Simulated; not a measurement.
# HgAs2K4NaF6P, a composed functional: a self-consistent calculation at fixed positions

Program: an electronic-structure code (development build), plane waves with its own PAW datasets. The cell is a stack of two films. It was generated, and needn't be a real material.

## Input

Lengths are in Å, energies in eV and positions fractional. Keys for the starting density, mixing and convergence are left out.

```yaml
crystal:
  lattice:
    - [5.621845, 0.003958, 0.00466]
    - [2.814349, 4.953555, -0.023504]
    - [0.011788, -0.07546, 14.290627]
  atoms:
    - { symbol: Hg, position: [0.769308, 0.515148, 0.342176] }
    - { symbol: As, position: [0.786792, 0.515249, 0.535699] }
    - { symbol: As, position: [0.808151, 0.483998, 0.166461] }
    - { symbol: K, position: [0.100817, 0.85729, 0.461249] }
    - { symbol: K, position: [0.436725, 0.189935, 0.245766] }
    - { symbol: K, position: [0.125349, 0.830872, 0.092196] }
    - { symbol: K, position: [0.448856, 0.169516, 0.622926] }
    - { symbol: Na, position: [0.730211, 0.356342, 0.74667] }
    - { symbol: F, position: [0.552981, 0.125919, 0.82622] }
    - { symbol: F, position: [0.27696, 0.29146, 0.939375] }
    - { symbol: F, position: [0.266189, 0.878732, 0.946455] }
    - { symbol: F, position: [0.530341, 0.748622, 0.824625] }
    - { symbol: F, position: [0.662254, 0.892804, 0.957227] }
    - { symbol: F, position: [0.117498, 0.144568, 0.83428] }
    - { symbol: P, position: [0.390685, 0.987666, 0.8892] }
kpoints:
  mp_grid: { grid: [4, 4, 2], shift: [0.0, 0.5, 0.5] }
magnetization:
  spin_polarized: false
scf:
  occupations: { method: fermi_dirac }
  lower_state_search: "off"
hamiltonian:
  pseudopotentials: { kind: paw }
  xc: { exchange: { slater: 0.82, rpw86: 0.18 }, correlation: pbe }
basis:
  ecutwfc: 420
```

## Result

- Free energy: -35928.6502 eV per cell, -2395.2433 eV per atom (its zero depends on the PAW datasets)
- Energy extrapolated to zero smearing: -35928.6424 eV per cell
- Valence electrons: 142
- k-points at the start of the run: 16
- Spin: not polarised

Electrons near each atom are the smooth valence density's integral over a sphere (radii in Å: Hg 1.40, As 1.40, K 1.40, Na 1.40, F 0.96, P 1.39). The spheres may overlap, only waves up to 11 Å⁻¹ are summed, and the values aren't ionic charges.

| Atom | Electrons |
|---|---|
| Hg 1 | 18.58 |
| As 2 | 13.83 |
| As 3 | 13.90 |
| K 4 | 7.82 |
| K 5 | 7.83 |
| K 6 | 7.85 |
| K 7 | 7.82 |
| Na 8 | 8.28 |
| F 9 | 6.77 |
| F 10 | 6.78 |
| F 11 | 7.00 |
| F 12 | 6.91 |
| F 13 | 6.77 |
| F 14 | 6.87 |
| P 15 | 12.45 |

Long-wave Fourier components of the smooth valence density, as its integral over the cell times exp(-iG·r), in electrons:

| h k l | d, Å | Re | Im |
|---|---|---|---|
| 0 0 1 | 14.290 | 8.06 | 1.43 |
| 0 0 2 | 7.145 | -1.82 | 19.1 |
| 0 1 0 | 4.951 | -14.0 | -6.42 |
| 1 1 0 | 4.892 | -15.7 | -40.4 |
| 1 0 0 | 4.886 | -8.89 | 24.7 |
| 0 0 3 | 4.763 | -18.4 | 15.0 |
| 0 1 -1 | 4.694 | 14.5 | -23.3 |
| 0 1 1 | 4.663 | 35.6 | 27.1 |
| 1 1 -1 | 4.633 | 2.37 | 6.28 |
| 1 0 1 | 4.633 | 5.30 | -39.9 |
| 1 1 1 | 4.623 | -11.5 | 5.90 |
| 1 0 -1 | 4.614 | -21.7 | -4.53 |
| 0 1 -2 | 4.090 | 13.7 | 11.7 |
| 0 1 2 | 4.050 | 7.87 | 33.4 |

This state isn't known to be the ground state.
